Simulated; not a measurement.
# Lu2Si2AlIr2F6, a composed functional: a self-consistent calculation at fixed positions

Program: an electronic-structure code (development build), plane waves with its own PAW datasets. The cell is a stack of two films. It was generated, and needn't be a real material.

## Input

Lengths are in Å, energies in eV and positions fractional. Keys for the starting density, mixing and convergence are left out.

```yaml
crystal:
  lattice:
    - [5.786077, 0.029735, 0.090719]
    - [1.776382, 4.907863, 0.192632]
    - [0.139388, 0.283224, 8.186921]
  atoms:
    - { symbol: Lu, position: [0.685127, 0.163665, 0.248868] }
    - { symbol: Lu, position: [0.284574, 0.732488, 0.26792] }
    - { symbol: Si, position: [0.775733, 0.630291, 0.38669] }
    - { symbol: Si, position: [0.203765, 0.19004, 0.132349] }
    - { symbol: Al, position: [0.782642, 0.622337, 0.041852] }
    - { symbol: Ir, position: [0.854254, 0.077569, 0.771388] }
    - { symbol: Ir, position: [0.464997, 0.733486, 0.546678] }
    - { symbol: F, position: [0.643216, 0.464036, 0.749462] }
    - { symbol: F, position: [0.524355, 0.044566, 0.908806] }
    - { symbol: F, position: [0.670655, 0.967709, 0.609202] }
    - { symbol: F, position: [0.089583, 0.58461, 0.817597] }
    - { symbol: F, position: [0.118158, 0.036328, 0.670067] }
    - { symbol: F, position: [0.23198, 0.511616, 0.533109] }
kpoints:
  mp_grid: { grid: [4, 4, 3], shift: [0.0, 0.0, 0.0] }
magnetization:
  spin_polarized: false
scf:
  occupations: { method: fermi_dirac }
  lower_state_search: "off"
hamiltonian:
  pseudopotentials: { kind: paw }
  xc: { exchange: { rpw86: 0.83, rpbe: 0.17 }, correlation: pbe }
basis:
  ecutwfc: 420
```

## Result

- Free energy: -60305.0100 eV per cell, -4638.8469 eV per atom (its zero depends on the PAW datasets)
- Energy extrapolated to zero smearing: -60304.8931 eV per cell
- Valence electrons: 137
- k-points at the start of the run: 26
- Spin: not polarised

Electrons near each atom are the smooth valence density's integral over a sphere (radii in Å: Lu 1.40, Si 1.40, Al 1.40, Ir 1.40, F 0.96). The spheres may overlap, only waves up to 11 Å⁻¹ are summed, and the values aren't ionic charges.

| Atom | Electrons |
|---|---|
| Lu 1 | 22.83 |
| Lu 2 | 23.14 |
| Si 3 | 3.69 |
| Si 4 | 3.16 |
| Al 5 | 1.71 |
| Ir 6 | 16.59 |
| Ir 7 | 16.14 |
| F 8 | 6.73 |
| F 9 | 6.63 |
| F 10 | 6.75 |
| F 11 | 6.58 |
| F 12 | 6.94 |
| F 13 | 6.65 |

Long-wave Fourier components of the smooth valence density, as its integral over the cell times exp(-iG·r), in electrons:

| h k l | d, Å | Re | Im |
|---|---|---|---|
| 0 0 1 | 8.170 | -20.0 | -3.68 |
| 1 0 0 | 5.430 | -19.5 | 5.77 |
| 0 1 0 | 4.890 | 17.5 | 11.0 |
| 1 0 1 | 4.538 | -0.37 | 23.9 |
| 1 0 -1 | 4.507 | 21.8 | -7.97 |
| 1 1 0 | 4.481 | 39.0 | 14.1 |
| 0 1 1 | 4.327 | 9.88 | -14.9 |
| 0 0 2 | 4.085 | -44.0 | -3.31 |
| 0 1 -1 | 4.075 | 0.50 | -20.4 |
| 1 1 1 | 4.047 | -1.38 | -7.66 |
| 1 1 -1 | 3.820 | -16.5 | 25.6 |
| 1 0 2 | 3.276 | -8.72 | -9.10 |
| 1 0 -2 | 3.253 | -7.57 | -16.4 |
| 0 1 2 | 3.245 | -13.6 | 7.25 |

This state isn't known to be the ground state.
